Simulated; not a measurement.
# KBrO3, r2SCAN: a self-consistent calculation at fixed positions

Program: an electronic-structure code (development build), plane waves with its own PAW datasets. The cell is a known structure type with other elements put in, at an estimated volume, with no exact symmetry. It was generated, and needn't be a real material.

## Input

Lengths are in Å, energies in eV and positions fractional. Keys for the starting density, mixing and convergence are left out.

```yaml
crystal:
  lattice:
    - [4.4144408, 0.06950112, -0.0544862]
    - [0.37726947, 4.35796922, -0.11504718]
    - [0.25822089, 0.17769538, 4.32847428]
  atoms:
    - { symbol: K, position: [0.966139, 0.001042, 0.968202] }
    - { symbol: Br, position: [0.50721, 0.507728, 0.513831] }
    - { symbol: O, position: [0.575385, 0.589858, 0.134511] }
    - { symbol: O, position: [0.128442, 0.604516, 0.604175] }
    - { symbol: O, position: [0.564523, 0.138988, 0.578274] }
kpoints:
  mp_grid: { grid: [4, 4, 4], shift: [0.5, 0.0, 0.0] }
magnetization:
  spin_polarized: false
scf:
  occupations: { method: cold, width: 0.1174 }
  lower_state_search: "off"
hamiltonian:
  pseudopotentials: { kind: paw }
  xc: r2scan
basis:
  ecutwfc: 500
```

## Result

- Free energy: -6036.1638 eV per cell, -1207.2328 eV per atom (its zero depends on the PAW datasets)
- Energy extrapolated to zero smearing: -6036.1638 eV per cell
- Valence electrons: 34
- k-points at the start of the run: 32
- Spin: not polarised

Electrons near each atom are the smooth valence density's integral over a sphere (radii in Å: K 1.40, Br 1.40, O 0.95). The spheres may overlap, only waves up to 11 Å⁻¹ are summed, and the values aren't ionic charges.

| Atom | Electrons |
|---|---|
| K 1 | 7.88 |
| Br 2 | 8.05 |
| O 3 | 5.71 |
| O 4 | 5.71 |
| O 5 | 5.79 |

Long-wave Fourier components of the smooth valence density, as the integral over the cell of the density times exp(-iG·r), in electrons:

| h k l | d, Å | Re | Im |
|---|---|---|---|
| 1 0 0 | 4.388 | -3.60 | 2.29 |
| 0 1 0 | 4.352 | -2.83 | 2.24 |
| 0 0 1 | 4.334 | -3.00 | 3.46 |
| 1 1 0 | 3.260 | 8.69 | 5.91 |
| 1 0 1 | 3.157 | 8.75 | 7.15 |
| 0 1 1 | 3.094 | 7.21 | 5.10 |
| 0 1 -1 | 3.049 | 3.46 | -0.53 |
| 1 0 -1 | 3.015 | 3.34 | -0.40 |
| 1 -1 0 | 2.944 | 3.24 | 0.14 |
| 1 1 1 | 2.664 | -1.86 | -9.11 |
| 1 1 -1 | 2.550 | 11.9 | -6.36 |
| 1 -1 1 | 2.459 | 11.4 | -3.59 |
| 1 -1 -1 | 2.412 | 10.1 | 7.83 |
| 2 0 0 | 2.194 | 8.33 | -7.43 |

This state isn't known to be the ground state.
